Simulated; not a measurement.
# Te4Rh6, PBE: a self-consistent calculation at fixed positions

Program: an electronic-structure code (development build), plane waves with its own PAW datasets. The cell is strained, with displaced atoms. It was generated, and needn't be a real material.

## Input

Lengths are in Å, energies in eV and positions fractional. Keys for the starting density, mixing and convergence are left out.

```yaml
crystal:
  lattice:
    - [-7.75313, -0.021517, 0.036439]
    - [-0.017509, 0.029908, 3.603039]
    - [0.008648, 6.199104, 1.851862]
  atoms:
    - { symbol: Te, position: [0.754632, 0.275411, 0.500161] }
    - { symbol: Te, position: [0.256559, 0.742627, 0.512164] }
    - { symbol: Rh, position: [0.936308, 0.648478, 0.688314] }
    - { symbol: Rh, position: [0.0669, 0.334481, 0.319359] }
    - { symbol: Rh, position: [0.43098, 0.345504, 0.32056] }
    - { symbol: Rh, position: [0.553388, 0.677816, 0.674073] }
    - { symbol: Te, position: [0.995502, 0.986702, 0.001152] }
    - { symbol: Te, position: [0.49523, 0.990787, 0.996806] }
    - { symbol: Rh, position: [0.745855, 0.45693, 0.070773] }
    - { symbol: Rh, position: [0.252771, 0.557433, 0.937019] }
kpoints:
  mp_grid: { grid: [3, 5, 3], shift: [0.5, 0.0, 0.0] }
magnetization:
  spin_polarized: false
scf:
  occupations: { method: fermi_dirac }
  lower_state_search: "off"
hamiltonian:
  pseudopotentials: { kind: paw }
  xc: pbe
basis:
  ecutwfc: 420
```

## Result

- Free energy: -66338.8693 eV per cell, -6633.8869 eV per atom (its zero depends on the PAW datasets)
- Energy extrapolated to zero smearing: -66338.7664 eV per cell
- Valence electrons: 166
- k-points at the start of the run: 23
- Spin: not polarised

Electrons near each atom are the smooth valence density's integral over a sphere (radii in Å: Te 1.40, Rh 1.40). The spheres may overlap, only waves up to 11 Å⁻¹ are summed, and the values aren't ionic charges.

| Atom | Electrons |
|---|---|
| Te 1 | 14.39 |
| Te 2 | 14.47 |
| Rh 3 | 16.51 |
| Rh 4 | 16.46 |
| Rh 5 | 16.51 |
| Rh 6 | 16.53 |
| Te 7 | 14.32 |
| Te 8 | 14.34 |
| Rh 9 | 16.44 |
| Rh 10 | 16.52 |

Long-wave Fourier components of the smooth valence density, as its integral over the cell times exp(-iG·r), in electrons:

| h k l | d, Å | Re | Im |
|---|---|---|---|
| 1 0 0 | 7.753 | -1.14 | -1.75 |
| 0 0 1 | 6.183 | 2.13 | 0.62 |
| 1 0 -1 | 4.848 | 8.20 | 0.66 |
| 1 0 1 | 4.821 | -6.47 | 0.17 |
| 2 0 0 | 3.876 | 10.1 | 4.14 |
| 0 1 1 | 3.474 | -27.7 | 3.51 |
| 0 1 0 | 3.444 | -29.0 | 2.82 |
| 2 0 -1 | 3.293 | 6.97 | -2.03 |
| 2 0 1 | 3.276 | 3.67 | 1.24 |
| 1 1 1 | 3.179 | -6.34 | 2.43 |
| 1 -1 -1 | 3.161 | 7.94 | 2.58 |
| 1 1 0 | 3.160 | 11.1 | -2.77 |
| 1 -1 0 | 3.135 | -12.1 | 1.41 |
| 0 0 2 | 3.092 | 24.5 | -1.67 |

This state isn't known to be the ground state.
